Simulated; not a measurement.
# Si2Cu2Lu2, r2SCAN with spin-orbit coupling: a self-consistent calculation at fixed positions

Program: an electronic-structure code (development build), plane waves with its own PAW datasets. The cell is strained, with displaced atoms. It was generated, and needn't be a real material.

## Input

Lengths are in Å, energies in eV and positions fractional. Keys for the starting density, mixing and convergence are left out.

```yaml
crystal:
  lattice:
    - [2.082349, 3.510811, -0.01729]
    - [-2.060893, 3.498423, -0.03362]
    - [0.027837, -0.050103, 7.152905]
  atoms:
    - { symbol: Si, position: [0.393121, 0.273303, 0.751305] }
    - { symbol: Si, position: [0.655748, 0.657225, 0.208072] }
    - { symbol: Cu, position: [0.328352, 0.390796, 0.287169], spin: 1, spin_axis: [0.00389, -0.007, 0.99997] }
    - { symbol: Cu, position: [0.636814, 0.618058, 0.739419], spin: 1, spin_axis: [0.00389, -0.007, 0.99997] }
    - { symbol: Lu, position: [0.94285, 0.034973, 0.029156] }
    - { symbol: Lu, position: [0.956316, 0.110567, 0.485735] }
kpoints:
  mp_grid: { grid: [5, 5, 3], shift: [0.0, 0.5, 0.0] }
magnetization:
  noncollinear: true
  spin_orbit: true
scf:
  occupations: { method: fermi_dirac }
hamiltonian:
  pseudopotentials: { kind: paw_fr }
  xc: r2scan
basis:
  ecutwfc: 500
```

## Result

- Free energy: -43976.6928 eV per cell, -7329.4488 eV per atom (its zero depends on the PAW datasets)
- Energy extrapolated to zero smearing: -43976.6688 eV per cell
- Valence electrons: 96
- k-points at the start of the run: 75
- Spin: spinor wavefunctions, with every site's spin moment under 0.01 μB

Electrons near each atom are the smooth valence density's integral over a sphere (radii in Å: Si 1.40, Cu 1.40, Lu 1.40). The spheres may overlap, only waves up to 11 Å⁻¹ are summed, and the values aren't ionic charges.

| Atom | Electrons |
|---|---|
| Si 1 | 3.72 |
| Si 2 | 3.79 |
| Cu 3 | 18.98 |
| Cu 4 | 18.99 |
| Lu 5 | 23.02 |
| Lu 6 | 23.00 |

Long-wave Fourier components of the smooth valence density, as the integral over the cell of the density times exp(-iG·r), in electrons:

| h k l | d, Å | Re | Im |
|---|---|---|---|
| 0 0 1 | 7.152 | -4.77 | -5.69 |
| 1 0 0 | 3.576 | 15.8 | 10.2 |
| 0 0 2 | 3.576 | 3.48 | 0.67 |
| 0 1 0 | 3.557 | 7.95 | -15.8 |
| 1 1 0 | 3.504 | 30.7 | -5.42 |
| 0 1 -1 | 3.203 | 25.4 | 13.0 |
| 1 0 -1 | 3.199 | 22.2 | 11.8 |
| 1 0 1 | 3.198 | -19.3 | -3.81 |
| 0 1 1 | 3.167 | -12.0 | 5.72 |
| 1 1 -1 | 3.165 | -25.0 | 9.36 |
| 1 1 1 | 3.129 | 28.3 | 4.42 |
| 0 1 -2 | 2.540 | 39.2 | -7.61 |
| 1 0 -2 | 2.529 | 34.8 | 13.5 |
| 1 0 2 | 2.528 | 51.0 | 5.48 |

This state isn't known to be the ground state.
